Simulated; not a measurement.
# Sb4Nd4In2, r2SCAN: a self-consistent calculation at fixed positions

Program: an electronic-structure code (development build), plane waves with its own PAW datasets. The cell is a known structure type with other elements put in, then strained and with its atoms displaced. It was generated, and needn't be a real material.

## Input

Lengths are in Å, energies in eV and positions fractional. Keys for the starting density, mixing and convergence are left out.

```yaml
crystal:
  lattice:
    - [7.836445, -0.153914, -0.038875]
    - [-0.153914, 7.672639, -0.142468]
    - [-0.022429, -0.082198, 4.408503]
  atoms:
    - { symbol: Sb, position: [0.374014, 0.884912, 0.981091] }
    - { symbol: Sb, position: [0.110548, 0.395569, 0.010713] }
    - { symbol: Sb, position: [0.619821, 0.107002, 0.99081] }
    - { symbol: Sb, position: [0.889825, 0.613446, 0.019576] }
    - { symbol: Nd, position: [0.18943, 0.678643, 0.486322], spin: 3.0 }
    - { symbol: Nd, position: [0.314811, 0.187907, 0.503734], spin: -3.0 }
    - { symbol: Nd, position: [0.814327, 0.341346, 0.538889], spin: 3.0 }
    - { symbol: Nd, position: [0.676947, 0.826334, 0.50481], spin: -3.0 }
    - { symbol: In, position: [0.004924, 0.997329, 0.004325] }
    - { symbol: In, position: [0.504764, 0.480679, 0.979569] }
kpoints:
  mp_grid: { grid: [3, 3, 4], shift: [0.0, 0.0, 0.5] }
magnetization:
  spin_polarized: true
scf:
  occupations: { method: fermi_dirac }
hamiltonian:
  pseudopotentials: { kind: paw }
  xc: r2scan
basis:
  ecutwfc: 500
```

## Result

- Free energy: -66608.0920 eV per cell, -6660.8092 eV per atom (its zero depends on the PAW datasets)
- Energy extrapolated to zero smearing: -66607.9420 eV per cell
- Valence electrons: 142
- k-points at the start of the run: 18
- Spin: collinear
- Total spin moment of the cell: about 0.0 μB

Electrons near each atom are the smooth valence density's integral over a sphere (radii in Å: Sb 1.40, Nd 1.40, In 1.40). The spheres may overlap, only waves up to 11 Å⁻¹ are summed, and the values aren't ionic charges. The spin moments are the program's own, from other spheres that don't overlap.

| Atom | Electrons | Spin moment, μB |
|---|---|---|
| Sb 1 | 13.45 | 0.00 |
| Sb 2 | 13.50 | -0.01 |
| Sb 3 | 13.44 | 0.01 |
| Sb 4 | 13.51 | -0.01 |
| Nd 5 | 11.68 | 3.40 |
| Nd 6 | 11.62 | -3.48 |
| Nd 7 | 11.67 | 3.43 |
| Nd 8 | 11.63 | -3.46 |
| In 9 | 11.47 | 0.00 |
| In 10 | 11.49 | 0.01 |

Long-wave Fourier components of the smooth valence density, as its integral over the cell times exp(-iG·r), in electrons:

| h k l | d, Å | Re | Im |
|---|---|---|---|
| 1 0 0 | 7.831 | 0.53 | -0.80 |
| 0 1 0 | 7.664 | -1.81 | 0.19 |
| 1 -1 0 | 5.590 | -15.9 | -2.25 |
| 1 1 0 | 5.371 | -14.1 | 0.88 |
| 0 0 1 | 4.406 | 27.5 | 2.85 |
| 2 0 0 | 3.916 | -0.53 | -1.39 |
| 0 1 -1 | 3.883 | -1.55 | -1.50 |
| 1 0 -1 | 3.858 | 3.79 | 4.12 |
| 0 2 0 | 3.832 | 6.26 | 4.58 |
| 1 0 1 | 3.822 | 0.07 | -3.81 |
| 0 1 1 | 3.759 | 3.38 | 0.45 |
| 2 -1 0 | 3.545 | 3.80 | -0.32 |
| 1 -2 0 | 3.498 | -1.29 | 4.59 |
| 1 -1 1 | 3.494 | -1.65 | -3.05 |

A later search on this cell and these settings reached a state 1.7 meV per atom lower, so the state above isn't the ground state. An open f shell has many self-consistent states, and a run often ends in a higher one.
